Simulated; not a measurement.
# Ga, PBE: a self-consistent calculation at fixed positions

Program: an electronic-structure code (development build), plane waves with its own PAW datasets. The system is an isolated atom, molecule or cluster in a periodic box.

## Input

Lengths are in Å, energies in eV and positions fractional. Keys for the starting density, mixing and convergence are left out.

```yaml
crystal:
  lattice:
    - [8.78093, 0.0, 0.0]
    - [0.0, 9.664732, 0.0]
    - [0.0, 0.0, 5.452113]
  atoms:
    - { symbol: Ga, position: [0.530851, 0.602691, 0.786996] }
kpoints:
  mp_grid: { grid: [1, 1, 1], shift: [0.0, 0.0, 0.0] }
magnetization:
  spin_polarized: false
scf:
  occupations: { method: fermi_dirac }
  lower_state_search: "off"
hamiltonian:
  pseudopotentials: { kind: paw }
  xc: pbe
basis:
  ecutwfc: 420
```

## Result

- Free energy: -3780.5046 eV per cell, -3780.5046 eV per atom (its zero depends on the PAW datasets)
- Energy extrapolated to zero smearing: -3780.3918 eV per cell
- Valence electrons: 13
- k-points at the start of the run: 1
- Spin: not polarised

Electrons near each atom are the smooth valence density's integral over a sphere (radii in Å: Ga 1.40). The spheres may overlap, only waves up to 11 Å⁻¹ are summed, and the values aren't ionic charges.

| Atom | Electrons |
|---|---|
| Ga 1 | 11.47 |

Long-wave Fourier components of the smooth valence density, as its integral over the cell times exp(-iG·r), in electrons:

| h k l | d, Å | Re | Im |
|---|---|---|---|
| 0 1 0 | 9.665 | -9.83 | 7.40 |
| 1 0 0 | 8.781 | -12.0 | 2.35 |
| 1 1 0 | 6.499 | 7.77 | -8.66 |
| 1 -1 0 | 6.499 | 10.5 | 5.07 |
| 0 0 1 | 5.452 | 2.62 | 11.1 |
| 0 2 0 | 4.832 | 2.99 | -10.4 |
| 0 1 1 | 4.749 | -8.41 | -6.99 |
| 0 1 -1 | 4.749 | 4.39 | 10.0 |
| 1 0 1 | 4.632 | -4.49 | -9.89 |
| 1 0 -1 | 4.632 | -0.42 | 10.8 |
| 2 0 0 | 4.391 | 9.73 | -3.97 |
| 1 2 0 | 4.234 | -0.90 | 10.3 |
| 1 -2 0 | 4.234 | -4.73 | -9.22 |
| 1 1 1 | 4.177 | 9.19 | 5.01 |

This state isn't known to be the ground state.
